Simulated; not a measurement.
# Pd3Zn3Ce3, a composed functional: a self-consistent calculation at fixed positions

Program: an electronic-structure code (development build), plane waves with its own PAW datasets. The cell is a known structure type with other elements put in, at an estimated volume. It was generated, and needn't be a real material.

## Input

Lengths are in Å, energies in eV and positions fractional. Keys for the starting density, mixing and convergence are left out.

```yaml
crystal:
  lattice:
    - [7.331907, 0.0, 0.0]
    - [-3.665953, 6.349618, 0.0]
    - [0.0, 0.0, 3.706167]
  atoms:
    - { symbol: Pd, position: [0.0, 0.0, 0.5] }
    - { symbol: Zn, position: [0.245, 0.0, 0.0] }
    - { symbol: Zn, position: [0.755, 0.755, 0.0] }
    - { symbol: Zn, position: [0.0, 0.245, 0.0] }
    - { symbol: Pd, position: [0.3333, 0.6667, 0.0] }
    - { symbol: Pd, position: [0.6667, 0.3333, 0.0] }
    - { symbol: Ce, position: [0.585, 0.0, 0.5] }
    - { symbol: Ce, position: [0.415, 0.415, 0.5] }
    - { symbol: Ce, position: [0.0, 0.585, 0.5] }
kpoints:
  mp_grid: { grid: [3, 3, 5], shift: [0.0, 0.0, 0.5] }
magnetization:
  spin_polarized: false
scf:
  occupations: { method: fermi_dirac }
  lower_state_search: "off"
hamiltonian:
  pseudopotentials: { kind: paw }
  xc: { exchange: { slater: 0.52, pbe: 0.48 }, correlation: pbe }
basis:
  ecutwfc: 420
```

## Result

- Free energy: -49781.4687 eV per cell, -5531.2743 eV per atom (its zero depends on the PAW datasets)
- Energy extrapolated to zero smearing: -49781.2215 eV per cell
- Valence electrons: 126
- k-points at the start of the run: 12
- Spin: not polarised

Electrons near each atom are the smooth valence density's integral over a sphere (radii in Å: Pd 1.40, Zn 1.40, Ce 1.40). The spheres may overlap, only waves up to 11 Å⁻¹ are summed, and the values aren't ionic charges.

| Atom | Electrons |
|---|---|
| Pd 1 | 17.45 |
| Zn 2 | 11.40 |
| Zn 3 | 11.40 |
| Zn 4 | 11.40 |
| Pd 5 | 17.45 |
| Pd 6 | 17.45 |
| Ce 7 | 9.44 |
| Ce 8 | 9.44 |
| Ce 9 | 9.44 |

Long-wave Fourier components of the smooth valence density, as its integral over the cell times exp(-iG·r), in electrons:

| h k l | d, Å | Re | Im |
|---|---|---|---|
| 0 1 0 | 6.350 | 4.83 | 0.00 |
| 1 0 0 | 6.350 | 4.83 | 0.00 |
| 1 -1 0 | 6.350 | 4.81 | 0.00 |
| 0 0 1 | 3.706 | 23.0 | 0.00 |
| 1 1 0 | 3.666 | 23.7 | -6.55 |
| 1 -2 0 | 3.666 | 23.7 | -6.55 |
| 2 -1 0 | 3.666 | 23.7 | 6.55 |
| 0 1 1 | 3.201 | -11.6 | 0.00 |
| 0 1 -1 | 3.201 | -11.6 | 0.00 |
| 1 0 1 | 3.201 | -11.6 | 0.00 |
| 1 0 -1 | 3.201 | -11.6 | 0.00 |
| 1 -1 1 | 3.201 | -11.6 | 0.00 |
| 1 -1 -1 | 3.201 | -11.6 | 0.00 |
| 0 2 0 | 3.175 | 1.14 | 0.00 |

This state isn't known to be the ground state.
